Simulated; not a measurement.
# Co3F9, r2SCAN: a self-consistent calculation at fixed positions

Program: an electronic-structure code (development build), plane waves with its own PAW datasets. The cell matches entry 1010416 of the Crystallography Open Database, at 1.004 times its volume per atom.

## Input

Lengths are in Å, energies in eV and positions fractional. Keys for the starting density, mixing and convergence are left out.

```yaml
crystal:
  lattice:
    - [5.067565, 0.0, 0.0]
    - [-2.533782, 4.388641, 0.0]
    - [0.0, 0.0, 6.639912]
  atoms:
    - { symbol: Co, position: [0.0, 0.0, 0.0] }
    - { symbol: Co, position: [0.3333, 0.6667, 0.667] }
    - { symbol: Co, position: [0.6667, 0.3333, 0.333] }
    - { symbol: F, position: [0.667, 0.667, 0.5] }
    - { symbol: F, position: [0.333, 0.0, 0.5] }
    - { symbol: F, position: [0.0, 0.333, 0.5] }
    - { symbol: F, position: [0.167, 0.833, 0.167] }
    - { symbol: F, position: [0.167, 0.334, 0.167] }
    - { symbol: F, position: [0.666, 0.833, 0.167] }
    - { symbol: F, position: [0.833, 0.167, 0.833] }
    - { symbol: F, position: [0.334, 0.167, 0.833] }
    - { symbol: F, position: [0.833, 0.666, 0.833] }
kpoints:
  mp_grid: { grid: [4, 4, 3], shift: [0.0, 0.0, 0.0] }
magnetization:
  spin_polarized: false
scf:
  occupations: { method: fermi_dirac }
  lower_state_search: "off"
hamiltonian:
  pseudopotentials: { kind: paw }
  xc: r2scan
basis:
  ecutwfc: 500
```

## Result

- Free energy: -22671.6502 eV per cell, -1889.3042 eV per atom (its zero depends on the PAW datasets)
- Energy extrapolated to zero smearing: -22671.4696 eV per cell
- Valence electrons: 114
- k-points at the start of the run: 17
- Spin: not polarised

Electrons near each atom are the smooth valence density's integral over a sphere (radii in Å: Co 1.39, F 0.96). The spheres may overlap, only waves up to 11 Å⁻¹ are summed, and the values aren't ionic charges.

| Atom | Electrons |
|---|---|
| Co 1 | 18.14 |
| Co 2 | 15.81 |
| Co 3 | 15.81 |
| F 4 | 6.62 |
| F 5 | 6.62 |
| F 6 | 6.62 |
| F 7 | 6.66 |
| F 8 | 6.66 |
| F 9 | 6.66 |
| F 10 | 6.66 |
| F 11 | 6.66 |
| F 12 | 6.66 |

Long-wave Fourier components of the smooth valence density, as the integral over the cell of the density times exp(-iG·r), in electrons:

| h k l | d, Å | Re | Im |
|---|---|---|---|
| 0 0 1 | 6.640 | 0.03 | 0.00 |
| 0 1 0 | 4.389 | 6.29 | 0.00 |
| 1 0 0 | 4.389 | 6.29 | 0.00 |
| 1 -1 0 | 4.389 | 6.28 | 0.00 |
| 0 1 1 | 3.661 | 11.9 | 0.00 |
| 0 1 -1 | 3.661 | 33.8 | 0.00 |
| 1 0 1 | 3.661 | 33.8 | 0.00 |
| 1 0 -1 | 3.661 | 11.9 | 0.00 |
| 1 -1 1 | 3.661 | 12.0 | 0.00 |
| 1 -1 -1 | 3.661 | 33.8 | 0.00 |
| 0 0 2 | 3.320 | -0.06 | 0.00 |
| 0 1 2 | 2.648 | 39.7 | 0.00 |
| 0 1 -2 | 2.648 | -10.3 | 0.00 |
| 1 0 2 | 2.648 | -10.3 | 0.00 |

This state isn't known to be the ground state. Spin polarisation was switched off, and a magnetic state may lie much lower.
